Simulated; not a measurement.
# O8P2H4Cs2, PBE: a self-consistent calculation at fixed positions

Program: an electronic-structure code (development build), plane waves with its own PAW datasets. The cell is a known structure type with other elements put in, then strained and with its atoms displaced. It was generated, and needn't be a real material.

## Input

Lengths are in Å, energies in eV and positions fractional. Keys for the starting density, mixing and convergence are left out.

```yaml
crystal:
  lattice:
    - [0.015578, 5.314529, 3.628364]
    - [0.046801, -5.273329, 3.56765]
    - [5.19486, -0.036399, -3.551494]
  atoms:
    - { symbol: O, position: [0.286954, 0.0467, 0.051518] }
    - { symbol: O, position: [0.007449, 0.227642, 0.958626] }
    - { symbol: O, position: [0.959356, 0.224372, 0.437741] }
    - { symbol: O, position: [0.828826, 0.5189, 0.554775] }
    - { symbol: P, position: [0.978142, 0.99667, 0.98302] }
    - { symbol: P, position: [0.753162, 0.271374, 0.496328] }
    - { symbol: H, position: [0.308667, 0.953375, 0.900986] }
    - { symbol: H, position: [0.983039, 0.362268, 0.068784] }
    - { symbol: H, position: [0.091508, 0.219914, 0.567] }
    - { symbol: H, position: [0.659942, 0.51476, 0.4103] }
    - { symbol: Cs, position: [0.520624, 0.502419, 0.997727] }
    - { symbol: Cs, position: [0.250185, 0.763189, 0.50273] }
    - { symbol: O, position: [0.972013, 0.047557, 0.233766] }
    - { symbol: O, position: [0.806093, 0.754897, 0.778284] }
    - { symbol: O, position: [0.498347, 0.028747, 0.260884] }
    - { symbol: O, position: [0.795316, 0.234025, 0.732427] }
kpoints:
  mp_grid: { grid: [4, 4, 4], shift: [0.5, 0.0, 0.5] }
magnetization:
  spin_polarized: false
scf:
  occupations: { method: fermi_dirac }
  lower_state_search: "off"
hamiltonian:
  pseudopotentials: { kind: paw }
  xc: pbe
basis:
  ecutwfc: 420
```

## Result

- Free energy: -17438.3382 eV per cell, -1089.8961 eV per atom (its zero depends on the PAW datasets)
- Energy extrapolated to zero smearing: -17438.3046 eV per cell
- Valence electrons: 80
- k-points at the start of the run: 32
- Spin: not polarised

Electrons near each atom are the smooth valence density's integral over a sphere (radii in Å: O 0.95, P 1.39, H 0.66, Cs 1.40). The spheres may overlap, only waves up to 11 Å⁻¹ are summed, and the values aren't ionic charges.

| Atom | Electrons |
|---|---|
| O 1 | 5.90 |
| O 2 | 6.18 |
| O 3 | 6.18 |
| O 4 | 6.20 |
| P 5 | 10.42 |
| P 6 | 10.73 |
| H 7 | 0.93 |
| H 8 | 0.92 |
| H 9 | 1.01 |
| H 10 | 0.72 |
| Cs 11 | 6.73 |
| Cs 12 | 6.73 |
| O 13 | 6.07 |
| O 14 | 6.12 |
| O 15 | 5.91 |
| O 16 | 5.98 |

Long-wave Fourier components of the smooth valence density, as its integral over the cell times exp(-iG·r), in electrons:

| h k l | d, Å | Re | Im |
|---|---|---|---|
| 1 -1 0 | 5.294 | -1.61 | 0.71 |
| 0 0 1 | 5.225 | 0.82 | -0.05 |
| 1 0 0 | 5.218 | 13.5 | 10.3 |
| 0 1 0 | 5.190 | 10.0 | -12.5 |
| 1 0 -1 | 5.167 | 6.74 | -12.1 |
| 0 1 -1 | 5.111 | 12.2 | 9.19 |
| 1 -1 -1 | 3.730 | 15.9 | -0.42 |
| 1 -1 1 | 3.708 | 19.1 | 0.30 |
| 1 1 -1 | 3.597 | -0.91 | 0.17 |
| 2 -1 0 | 3.047 | 4.64 | 13.4 |
| 2 -1 -1 | 3.043 | -11.4 | 10.1 |
| 1 -2 0 | 3.031 | -12.9 | -3.32 |
| 0 1 1 | 3.026 | 4.13 | -12.1 |
| 1 0 1 | 3.025 | -12.4 | -3.65 |

This state isn't known to be the ground state.
